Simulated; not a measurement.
# GeTl2As2S6, r2SCAN: a self-consistent calculation at fixed positions

Program: an electronic-structure code (development build), plane waves with its own PAW datasets. The cell is a known structure type with other elements put in, then strained and with its atoms displaced. It was generated, and needn't be a real material.

## Input

Lengths are in Å, energies in eV and positions fractional. Keys for the starting density, mixing and convergence are left out.

```yaml
crystal:
  lattice:
    - [6.602625, -0.069013, -0.073007]
    - [-3.36108, 5.772027, 0.023401]
    - [-0.078296, -0.016226, 7.06094]
  atoms:
    - { symbol: Ge, position: [0.999763, 0.988342, 0.989681] }
    - { symbol: Tl, position: [0.331128, 0.656259, 0.390939] }
    - { symbol: Tl, position: [0.653048, 0.327325, 0.603542] }
    - { symbol: As, position: [0.334358, 0.646517, 0.933821] }
    - { symbol: As, position: [0.655014, 0.341416, 0.096246] }
    - { symbol: S, position: [0.211593, 0.346819, 0.767683] }
    - { symbol: S, position: [0.677979, 0.86913, 0.772655] }
    - { symbol: S, position: [0.14215, 0.800497, 0.773699] }
    - { symbol: S, position: [0.794512, 0.670739, 0.225583] }
    - { symbol: S, position: [0.325027, 0.130612, 0.224696] }
    - { symbol: S, position: [0.892693, 0.212533, 0.240908] }
kpoints:
  mp_grid: { grid: [3, 3, 3], shift: [0.0, 0.5, 0.0] }
magnetization:
  spin_polarized: false
scf:
  occupations: { method: methfessel_paxton, width: 0.1722 }
  lower_state_search: "off"
hamiltonian:
  pseudopotentials: { kind: paw }
  xc: r2scan
basis:
  ecutwfc: 500
```

## Result

- Free energy: -42386.8387 eV per cell, -3853.3490 eV per atom (its zero depends on the PAW datasets)
- Energy extrapolated to zero smearing: -42386.8387 eV per cell
- Valence electrons: 106
- k-points at the start of the run: 14
- Spin: not polarised

Electrons near each atom are the smooth valence density's integral over a sphere (radii in Å: Ge 1.40, Tl 1.40, As 1.40, S 1.32). The spheres may overlap, only waves up to 11 Å⁻¹ are summed, and the values aren't ionic charges.

| Atom | Electrons |
|---|---|
| Ge 1 | 12.82 |
| Tl 2 | 11.15 |
| Tl 3 | 11.12 |
| As 4 | 14.32 |
| As 5 | 14.45 |
| S 6 | 5.45 |
| S 7 | 5.31 |
| S 8 | 5.31 |
| S 9 | 5.45 |
| S 10 | 5.44 |
| S 11 | 5.23 |

Long-wave Fourier components of the smooth valence density, as its integral over the cell times exp(-iG·r), in electrons:

| h k l | d, Å | Re | Im |
|---|---|---|---|
| 0 0 1 | 7.060 | 22.7 | -1.73 |
| 1 -1 0 | 5.774 | -2.30 | -0.27 |
| 0 1 0 | 5.737 | -9.55 | -0.08 |
| 1 0 0 | 5.670 | -7.99 | -1.69 |
| 1 -1 -1 | 4.507 | 17.5 | -1.16 |
| 1 0 -1 | 4.468 | 1.96 | -2.32 |
| 0 1 -1 | 4.463 | 13.8 | 0.20 |
| 0 1 1 | 4.441 | 0.67 | 4.34 |
| 1 -1 1 | 4.433 | 3.97 | 0.99 |
| 1 0 1 | 4.375 | 14.4 | -0.25 |
| 0 0 2 | 3.530 | 6.14 | -0.40 |
| 1 -2 0 | 3.340 | 39.5 | -3.63 |
| 2 -1 0 | 3.300 | 39.3 | 1.89 |
| 1 1 0 | 3.279 | 39.4 | 3.47 |

This state isn't known to be the ground state.
